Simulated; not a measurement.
# K4F10Sb2Se, r2SCAN: a self-consistent calculation at fixed positions

Program: an electronic-structure code (development build), plane waves with its own PAW datasets. The cell is a crystal's, with a point defect. It was generated, and needn't be a real material.

## Input

Lengths are in Å, energies in eV and positions fractional. Keys for the starting density, mixing and convergence are left out.

```yaml
crystal:
  lattice:
    - [6.358004, 0.013588, -0.002822]
    - [3.164146, -6.93351, -0.020294]
    - [0.002933, -0.017949, -6.597514]
  atoms:
    - { symbol: K, position: [0.740404, 0.497571, 0.728201] }
    - { symbol: K, position: [0.263129, 0.502209, 0.254351] }
    - { symbol: F, position: [0.354697, 0.766685, 0.949956] }
    - { symbol: F, position: [0.655429, 0.238756, 0.469083] }
    - { symbol: F, position: [0.10765, 0.237435, 0.032002] }
    - { symbol: F, position: [0.899982, 0.768192, 0.526441] }
    - { symbol: F, position: [0.657994, 0.232221, 0.032244] }
    - { symbol: F, position: [0.334487, 0.758137, 0.538627] }
    - { symbol: F, position: [0.868176, 0.764626, 0.981871] }
    - { symbol: F, position: [0.116981, 0.240823, 0.478009] }
    - { symbol: F, position: [0.235374, 0.550681, 0.751494] }
    - { symbol: F, position: [0.769389, 0.456202, 0.246493] }
    - { symbol: K, position: [0.55274, 0.880139, 0.248711] }
    - { symbol: K, position: [0.429489, 0.129215, 0.727244] }
    - { symbol: Sb, position: [0.087186, 0.823394, 0.761494] }
    - { symbol: Sb, position: [0.908304, 0.186254, 0.261922] }
    - { symbol: Se, position: [0.071876, 0.06571, 0.577135] }
kpoints:
  mp_grid: { grid: [3, 3, 3], shift: [0.0, 0.0, 0.5] }
magnetization:
  spin_polarized: false
scf:
  occupations: { method: fermi_dirac }
  lower_state_search: "off"
hamiltonian:
  pseudopotentials: { kind: paw }
  xc: r2scan
total_charge: -2
basis:
  ecutwfc: 500
```

## Result

- Free energy: -32731.7782 eV per cell, -1925.3987 eV per atom (its zero depends on the PAW datasets)
- Energy extrapolated to zero smearing: -32731.7704 eV per cell
- Valence electrons: 154
- k-points at the start of the run: 14
- Spin: not polarised

Electrons near each atom are the smooth valence density's integral over a sphere (radii in Å: K 1.40, F 0.96, Sb 1.40, Se 1.40). The spheres may overlap, only waves up to 11 Å⁻¹ are summed, and the values aren't ionic charges.

| Atom | Electrons |
|---|---|
| K 1 | 7.84 |
| K 2 | 7.82 |
| F 3 | 6.79 |
| F 4 | 6.80 |
| F 5 | 6.75 |
| F 6 | 6.76 |
| F 7 | 6.76 |
| F 8 | 6.82 |
| F 9 | 6.75 |
| F 10 | 7.06 |
| F 11 | 6.83 |
| F 12 | 6.83 |
| K 13 | 7.87 |
| K 14 | 7.96 |
| Sb 15 | 13.94 |
| Sb 16 | 13.79 |
| Se 17 | 17.18 |

Long-wave Fourier components of the smooth valence density, as its integral over the cell times exp(-iG·r), in electrons:

| h k l | d, Å | Re | Im |
|---|---|---|---|
| 0 1 0 | 6.940 | 12.0 | -6.27 |
| 0 0 1 | 6.597 | -15.0 | 7.49 |
| 1 0 0 | 5.790 | 26.2 | -6.33 |
| 1 1 0 | 5.771 | 25.7 | -11.4 |
| 0 1 1 | 4.795 | -32.5 | 13.3 |
| 0 1 -1 | 4.769 | 12.2 | 0.67 |
| 1 0 -1 | 4.355 | -32.0 | 0.76 |
| 1 1 1 | 4.350 | -19.7 | 13.8 |
| 1 0 1 | 4.349 | 10.9 | 11.1 |
| 1 1 -1 | 4.337 | 2.68 | 2.90 |
| 1 -1 0 | 3.749 | -2.26 | -0.38 |
| 1 2 0 | 3.733 | -14.2 | -11.0 |
| 0 2 0 | 3.470 | -29.5 | -7.99 |
| 0 0 2 | 3.299 | -2.52 | -10.5 |

This state isn't known to be the ground state.
